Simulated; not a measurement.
# O12Ag4Fe4, PBE +U: a self-consistent calculation at fixed positions

Program: an electronic-structure code (development build), plane waves with its own PAW datasets. The cell is a known structure type with other elements put in, at an estimated volume. It was generated, and needn't be a real material.

## Input

Lengths are in Å, energies in eV and positions fractional. Keys for the starting density, mixing and convergence are left out.

```yaml
crystal:
  lattice:
    - [0.0, 8.68327733, 0.0]
    - [5.01329383, 0.0, 0.0]
    - [-2.50664691, 1.44720952, 4.8149254]
  atoms:
    - { symbol: O, position: [0.097, 0.339, 0.288] }
    - { symbol: O, position: [0.597, 0.839, 0.288] }
    - { symbol: O, position: [0.477, 0.329, 0.288] }
    - { symbol: O, position: [0.977, 0.829, 0.288] }
    - { symbol: O, position: [0.282, 0.764, 0.288] }
    - { symbol: O, position: [0.782, 0.264, 0.288] }
    - { symbol: O, position: [0.403, 0.161, 0.712] }
    - { symbol: O, position: [0.903, 0.661, 0.712] }
    - { symbol: O, position: [0.023, 0.171, 0.712] }
    - { symbol: O, position: [0.523, 0.671, 0.712] }
    - { symbol: O, position: [0.218, 0.736, 0.712] }
    - { symbol: O, position: [0.718, 0.236, 0.712] }
    - { symbol: Ag, position: [0.32, 0.04, 0.08] }
    - { symbol: Ag, position: [0.82, 0.54, 0.08] }
    - { symbol: Ag, position: [0.18, 0.46, 0.92] }
    - { symbol: Ag, position: [0.68, 0.96, 0.92] }
    - { symbol: Fe, position: [0.42, 0.74, 0.48] }
    - { symbol: Fe, position: [0.92, 0.24, 0.48] }
    - { symbol: Fe, position: [0.08, 0.76, 0.52] }
    - { symbol: Fe, position: [0.58, 0.26, 0.52] }
kpoints:
  mp_grid: { grid: [2, 4, 4], shift: [0.0, 0.0, 0.5] }
magnetization:
  spin_polarized: true
scf:
  occupations: { method: fermi_dirac }
hamiltonian:
  pseudopotentials: { kind: paw }
  xc: pbe
  hubbard:
    projectors: all-electron-ortho-atomic
    sites: [{ species: Fe, l: d, u_eff: 6.39 }]
basis:
  ecutwfc: 420
```

## Result

- Free energy: -55060.3539 eV per cell, -2753.0177 eV per atom (its zero depends on the PAW datasets)
- Energy extrapolated to zero smearing: -55060.2510 eV per cell
- Valence electrons: 212
- k-points at the start of the run: 16
- Spin: collinear

Electrons near each atom are the smooth valence density's integral over a sphere (radii in Å: O 0.95, Ag 1.40, Fe 1.40). The spheres may overlap, only waves up to 11 Å⁻¹ are summed, and the values aren't ionic charges. The spin moments are the program's own, from other spheres that don't overlap.

| Atom | Electrons | Spin moment, μB |
|---|---|---|
| O 1 | 5.71 | -0.14 |
| O 2 | 5.71 | -0.14 |
| O 3 | 5.71 | -0.14 |
| O 4 | 5.71 | -0.14 |
| O 5 | 5.71 | -0.14 |
| O 6 | 5.71 | -0.14 |
| O 7 | 5.71 | -0.14 |
| O 8 | 5.71 | -0.14 |
| O 9 | 5.71 | -0.14 |
| O 10 | 5.71 | -0.14 |
| O 11 | 5.71 | -0.14 |
| O 12 | 5.71 | -0.14 |
| Ag 13 | 18.12 | -0.36 |
| Ag 14 | 18.12 | -0.36 |
| Ag 15 | 18.12 | -0.36 |
| Ag 16 | 18.12 | -0.36 |
| Fe 17 | 17.12 | 3.41 |
| Fe 18 | 17.12 | 3.41 |
| Fe 19 | 17.12 | 3.41 |
| Fe 20 | 17.12 | 3.41 |

Long-wave Fourier components of the smooth valence density, as its integral over the cell times exp(-iG·r), in electrons:

| h k l | d, Å | Re | Im |
|---|---|---|---|
| 0 0 1 | 4.815 | -13.2 | 0.00 |
| 2 0 0 | 4.158 | -2.81 | 0.00 |
| 1 1 0 | 4.158 | -2.81 | 0.00 |
| 1 -1 1 | 4.158 | -2.82 | 0.00 |
| 1 -1 0 | 3.721 | -38.5 | 0.00 |
| 1 1 -1 | 3.721 | -38.5 | 0.00 |
| 2 0 1 | 3.721 | -38.5 | 0.00 |
| 2 0 -1 | 2.776 | -68.4 | 0.00 |
| 1 1 1 | 2.776 | -68.4 | 0.00 |
| 1 -1 2 | 2.776 | -68.4 | 0.00 |
| 0 2 -1 | 2.507 | 61.7 | 0.00 |
| 3 1 0 | 2.507 | 61.7 | 0.00 |
| 3 -1 1 | 2.507 | 61.7 | 0.00 |
| 0 0 2 | 2.408 | 20.3 | 0.00 |

This state isn't known to be the ground state.
